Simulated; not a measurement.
# S8Hg2Sn2Ag4, r2SCAN: a self-consistent calculation at fixed positions

Program: an electronic-structure code (development build), plane waves with its own PAW datasets. The cell is a known structure type with other elements put in, at an estimated volume. It was generated, and needn't be a real material.

## Input

Lengths are in Å, energies in eV and positions fractional. Keys for the starting density, mixing and convergence are left out.

```yaml
crystal:
  lattice:
    - [8.235558, 0.0, 0.0]
    - [0.0, 7.144427, 0.0]
    - [0.0, 0.0, 6.80385]
  atoms:
    - { symbol: S, position: [0.0, 0.637, 0.148] }
    - { symbol: S, position: [0.5, 0.363, 0.648] }
    - { symbol: Hg, position: [0.0, 0.6398, 0.53] }
    - { symbol: Hg, position: [0.5, 0.3602, 0.03] }
    - { symbol: S, position: [0.256, 0.178, 0.13] }
    - { symbol: S, position: [0.244, 0.822, 0.63] }
    - { symbol: S, position: [0.744, 0.178, 0.13] }
    - { symbol: S, position: [0.756, 0.822, 0.63] }
    - { symbol: Sn, position: [0.0, 0.339, 0.03] }
    - { symbol: Sn, position: [0.5, 0.661, 0.53] }
    - { symbol: Ag, position: [0.2505, 0.1579, 0.502] }
    - { symbol: Ag, position: [0.2495, 0.8421, 0.002] }
    - { symbol: Ag, position: [0.7495, 0.1579, 0.502] }
    - { symbol: Ag, position: [0.7505, 0.8421, 0.002] }
    - { symbol: S, position: [0.0, 0.32, 0.663] }
    - { symbol: S, position: [0.5, 0.68, 0.163] }
kpoints:
  mp_grid: { grid: [3, 3, 3], shift: [0.0, 0.0, 0.5] }
magnetization:
  spin_polarized: false
scf:
  occupations: { method: cold, width: 0.2261 }
  lower_state_search: "off"
hamiltonian:
  pseudopotentials: { kind: paw }
  xc: r2scan
total_charge: -1
basis:
  ecutwfc: 500
```

## Result

- Free energy: -77391.0918 eV per cell, -4836.9432 eV per atom (its zero depends on the PAW datasets)
- Energy extrapolated to zero smearing: -77391.0835 eV per cell
- Valence electrons: 193
- k-points at the start of the run: 8
- Spin: not polarised

Electrons near each atom are the smooth valence density's integral over a sphere (radii in Å: S 1.32, Hg 1.40, Sn 1.40, Ag 1.40). The spheres may overlap, only waves up to 11 Å⁻¹ are summed, and the values aren't ionic charges.

| Atom | Electrons |
|---|---|
| S 1 | 5.45 |
| S 2 | 5.45 |
| Hg 3 | 18.70 |
| Hg 4 | 18.70 |
| S 5 | 5.40 |
| S 6 | 5.40 |
| S 7 | 5.40 |
| S 8 | 5.40 |
| Sn 9 | 12.37 |
| Sn 10 | 12.37 |
| Ag 11 | 18.03 |
| Ag 12 | 18.03 |
| Ag 13 | 18.03 |
| Ag 14 | 18.03 |
| S 15 | 5.40 |
| S 16 | 5.40 |

Long-wave Fourier components of the smooth valence density, as its integral over the cell times exp(-iG·r), in electrons:

| h k l | d, Å | Re | Im |
|---|---|---|---|
| 0 1 0 | 7.144 | -0.09 | 0.00 |
| 1 1 0 | 5.397 | 0.00 | 6.34 |
| 1 -1 0 | 5.397 | 0.00 | -6.34 |
| 1 0 1 | 5.245 | -10.6 | 3.12 |
| 1 0 -1 | 5.245 | -10.6 | -3.12 |
| 0 1 1 | 4.927 | -6.86 | 8.08 |
| 0 1 -1 | 4.927 | 6.86 | 8.08 |
| 1 1 1 | 4.228 | 7.37 | -0.21 |
| 1 1 -1 | 4.228 | 7.37 | 0.21 |
| 1 -1 1 | 4.228 | 7.37 | -0.21 |
| 1 -1 -1 | 4.228 | 7.37 | 0.21 |
| 2 0 0 | 4.118 | -9.95 | 0.00 |
| 0 2 0 | 3.572 | -49.6 | 0.00 |
| 2 1 0 | 3.568 | -71.9 | 0.00 |

This state isn't known to be the ground state.
